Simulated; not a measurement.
# In4Yb4, PBE: a self-consistent calculation at fixed positions

Program: an electronic-structure code (development build), plane waves with its own PAW datasets. The cell is a crystal's, with a point defect. It was generated, and needn't be a real material.

## Input

Lengths are in Å, energies in eV and positions fractional. Keys for the starting density, mixing and convergence are left out.

```yaml
crystal:
  lattice:
    - [7.58148, -0.234631, -0.139516]
    - [-0.234631, 7.487099, -0.201951]
    - [-0.069758, -0.100975, 3.779819]
  atoms:
    - { symbol: In, position: [0.97576, 0.989032, 0.02241] }
    - { symbol: Yb, position: [0.977215, 0.508713, 0.02361] }
    - { symbol: In, position: [0.509132, 0.009632, 0.02891] }
    - { symbol: In, position: [0.489945, 0.495852, 0.975289] }
    - { symbol: In, position: [0.263132, 0.222521, 0.486973] }
    - { symbol: Yb, position: [0.268874, 0.760966, 0.504062] }
    - { symbol: Yb, position: [0.764259, 0.24748, 0.528834] }
    - { symbol: Yb, position: [0.745867, 0.751922, 0.487813] }
kpoints:
  mp_grid: { grid: [3, 3, 5], shift: [0.5, 0.0, 0.5] }
magnetization:
  spin_polarized: false
scf:
  occupations: { method: fermi_dirac }
  lower_state_search: "off"
hamiltonian:
  pseudopotentials: { kind: paw }
  xc: pbe
basis:
  ecutwfc: 420
```

## Result

- Free energy: -77572.9973 eV per cell, -9696.6247 eV per atom (its zero depends on the PAW datasets)
- Energy extrapolated to zero smearing: -77572.8108 eV per cell
- Valence electrons: 148
- k-points at the start of the run: 23
- Spin: not polarised

Electrons near each atom are the smooth valence density's integral over a sphere (radii in Å: In 1.40, Yb 1.40). The spheres may overlap, only waves up to 11 Å⁻¹ are summed, and the values aren't ionic charges.

| Atom | Electrons |
|---|---|
| In 1 | 11.51 |
| Yb 2 | 22.13 |
| In 3 | 11.53 |
| In 4 | 11.47 |
| In 5 | 11.38 |
| Yb 6 | 22.05 |
| Yb 7 | 22.11 |
| Yb 8 | 22.11 |

Long-wave Fourier components of the smooth valence density, as the integral over the cell of the density times exp(-iG·r), in electrons:

| h k l | d, Å | Re | Im |
|---|---|---|---|
| 1 0 0 | 7.566 | 8.01 | 15.5 |
| 0 1 0 | 7.468 | -6.35 | 11.6 |
| 1 -1 0 | 5.493 | -20.2 | -1.56 |
| 1 1 0 | 5.153 | -0.46 | -3.93 |
| 2 0 0 | 3.783 | -19.2 | 16.2 |
| 0 0 1 | 3.774 | -19.0 | -2.58 |
| 0 2 0 | 3.734 | -18.3 | -2.02 |
| 2 -1 0 | 3.465 | -12.7 | 4.46 |
| 0 1 -1 | 3.446 | -15.8 | -7.28 |
| 1 -2 0 | 3.436 | 10.5 | -5.90 |
| 1 0 -1 | 3.431 | 11.9 | -2.11 |
| 1 0 1 | 3.325 | 9.13 | -8.43 |
| 0 1 1 | 3.295 | -8.56 | -10.1 |
| 2 1 0 | 3.291 | -11.0 | -12.1 |

This state isn't known to be the ground state.
